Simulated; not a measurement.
# O6Cl2Co2Sr4, RPBE: a self-consistent calculation at fixed positions

Program: an electronic-structure code (development build), plane waves with its own PAW datasets. The cell is strained, with displaced atoms. It was generated, and needn't be a real material.

## Input

Lengths are in Å, energies in eV and positions fractional. Keys for the starting density, mixing and convergence are left out.

```yaml
crystal:
  lattice:
    - [3.922012, -0.065703, -0.010574]
    - [-0.065703, 3.912573, -0.030137]
    - [-0.038714, -0.110345, 14.405175]
  atoms:
    - { symbol: O, position: [0.271444, 0.728759, 0.221168] }
    - { symbol: O, position: [0.73479, 0.234971, 0.23354] }
    - { symbol: O, position: [0.724232, 0.267495, 0.77395] }
    - { symbol: O, position: [0.229073, 0.75638, 0.775803] }
    - { symbol: Cl, position: [0.277677, 0.275497, 0.42145] }
    - { symbol: Cl, position: [0.767957, 0.79834, 0.588646] }
    - { symbol: Co, position: [0.287573, 0.208518, 0.19925] }
    - { symbol: Co, position: [0.784889, 0.760399, 0.797321] }
    - { symbol: Sr, position: [0.751784, 0.72093, 0.094663] }
    - { symbol: Sr, position: [0.249266, 0.25133, 0.90148] }
    - { symbol: O, position: [0.275644, 0.21522, 0.073055] }
    - { symbol: O, position: [0.713198, 0.742078, 0.931454] }
    - { symbol: Sr, position: [0.761325, 0.754531, 0.335309] }
    - { symbol: Sr, position: [0.238543, 0.259281, 0.657755] }
kpoints:
  mp_grid: { grid: [5, 5, 2], shift: [0.5, 0.0, 0.5] }
magnetization:
  spin_polarized: false
scf:
  occupations: { method: gaussian, width: 0.1587 }
  lower_state_search: "off"
hamiltonian:
  pseudopotentials: { kind: paw }
  xc: rpbe
basis:
  ecutwfc: 420
```

## Result

- Free energy: -30060.5592 eV per cell, -2147.1828 eV per atom (its zero depends on the PAW datasets)
- Energy extrapolated to zero smearing: -30060.5476 eV per cell
- Valence electrons: 124
- k-points at the start of the run: 25
- Spin: not polarised

Electrons near each atom are the smooth valence density's integral over a sphere (radii in Å: O 0.95, Cl 1.28, Co 1.39, Sr 1.40). The spheres may overlap, only waves up to 11 Å⁻¹ are summed, and the values aren't ionic charges.

| Atom | Electrons |
|---|---|
| O 1 | 5.67 |
| O 2 | 5.69 |
| O 3 | 5.65 |
| O 4 | 5.70 |
| Cl 5 | 6.28 |
| Cl 6 | 6.31 |
| Co 7 | 17.46 |
| Co 8 | 17.29 |
| Sr 9 | 8.12 |
| Sr 10 | 8.10 |
| O 11 | 5.65 |
| O 12 | 5.61 |
| Sr 13 | 8.12 |
| Sr 14 | 8.10 |

Long-wave Fourier components of the smooth valence density, as its integral over the cell times exp(-iG·r), in electrons:

| h k l | d, Å | Re | Im |
|---|---|---|---|
| 0 0 1 | 14.404 | 18.2 | 0.28 |
| 0 0 2 | 7.202 | -36.0 | -0.99 |
| 0 0 3 | 4.801 | -20.0 | 0.03 |
| 1 0 0 | 3.920 | -2.92 | 0.05 |
| 0 1 0 | 3.911 | 4.13 | 0.32 |
| 0 1 -1 | 3.789 | 18.5 | 3.00 |
| 1 0 -1 | 3.788 | 15.3 | -7.73 |
| 1 0 1 | 3.777 | -19.8 | 7.13 |
| 0 1 1 | 3.759 | -17.2 | -1.03 |
| 0 0 4 | 3.601 | 3.42 | -0.43 |
| 0 1 -2 | 3.459 | 11.9 | 2.09 |
| 1 0 -2 | 3.452 | 14.9 | -3.52 |
| 1 0 2 | 3.435 | -15.7 | 1.37 |
| 0 1 2 | 3.414 | -17.0 | -3.83 |

This state isn't known to be the ground state.
